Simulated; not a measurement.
# Tl2CdCoSe4, a composed functional +U: a self-consistent calculation at fixed positions

Program: an electronic-structure code (development build), plane waves with its own PAW datasets. The cell is a known structure type with other elements put in, at an estimated volume. It was generated, and needn't be a real material.

## Input

Lengths are in Å, energies in eV and positions fractional. Keys for the starting density, mixing and convergence are left out.

```yaml
crystal:
  lattice:
    - [-3.997045, 3.997045, 3.374779]
    - [3.997045, -3.997045, 3.374779]
    - [3.997045, 3.997045, -3.374779]
  atoms:
    - { symbol: Tl, position: [0.5, 0.0, 0.5] }
    - { symbol: Tl, position: [0.0, 0.5, 0.5] }
    - { symbol: Cd, position: [0.5, 0.5, 0.0] }
    - { symbol: Co, position: [0.0, 0.0, 0.0] }
    - { symbol: Se, position: [0.94972, 0.94972, 0.34988] }
    - { symbol: Se, position: [0.05028, 0.40016, 0.0] }
    - { symbol: Se, position: [0.59984, 0.59984, 0.65012] }
    - { symbol: Se, position: [0.40016, 0.05028, 0.0] }
kpoints:
  mp_grid: { grid: [4, 4, 3], shift: [0.0, 0.0, 0.5] }
magnetization:
  spin_polarized: false
scf:
  occupations: { method: cold, width: 0.192 }
  lower_state_search: "off"
hamiltonian:
  pseudopotentials: { kind: paw }
  xc: { exchange: rpbe, correlation: pbe }
  hubbard:
    projectors: all-electron-ortho-atomic
    sites: [{ species: Co, l: d, u: 4.51, j: 0.81 }]
basis:
  ecutwfc: 420
```

## Result

- Free energy: -58210.8384 eV per cell, -7276.3548 eV per atom (its zero depends on the PAW datasets)
- Energy extrapolated to zero smearing: -58210.8227 eV per cell
- Valence electrons: 127
- k-points at the start of the run: 17
- Spin: not polarised

Electrons near each atom are the smooth valence density's integral over a sphere (radii in Å: Tl 1.40, Cd 1.40, Co 1.39, Se 1.40). The spheres may overlap, only waves up to 11 Å⁻¹ are summed, and the values aren't ionic charges.

| Atom | Electrons |
|---|---|
| Tl 1 | 11.13 |
| Tl 2 | 11.13 |
| Cd 3 | 18.66 |
| Co 4 | 16.31 |
| Se 5 | 14.87 |
| Se 6 | 14.87 |
| Se 7 | 14.87 |
| Se 8 | 14.87 |

Eigenvalues of the Hubbard occupation matrices (for one spin):

- Co 4 3d: 0.58 0.60 0.73 0.98 0.99

Long-wave Fourier components of the smooth valence density, as its integral over the cell times exp(-iG·r), in electrons:

| h k l | d, Å | Re | Im |
|---|---|---|---|
| 0 0 1 | 5.653 | 23.5 | 0.00 |
| 1 -1 0 | 5.653 | 23.5 | 0.00 |
| 0 1 0 | 5.157 | 1.89 | 0.00 |
| 0 1 -1 | 5.157 | 1.89 | 0.00 |
| 1 0 0 | 5.157 | 1.89 | 0.00 |
| 1 0 -1 | 5.157 | 1.89 | 0.00 |
| 1 -1 1 | 3.997 | 17.7 | 0.00 |
| 1 -1 -1 | 3.997 | 17.7 | 0.00 |
| 1 1 -1 | 3.375 | -1.27 | 0.00 |
| 0 1 1 | 3.159 | -2.91 | -32.0 |
| 0 1 -2 | 3.159 | -2.91 | -32.0 |
| 1 0 1 | 3.159 | -2.91 | -32.0 |
| 1 0 -2 | 3.159 | -2.91 | -32.0 |
| 1 -2 0 | 3.159 | -2.91 | -32.0 |

A later search on this cell and these settings reached a state 3.1 meV per atom lower, so the state above isn't the ground state.
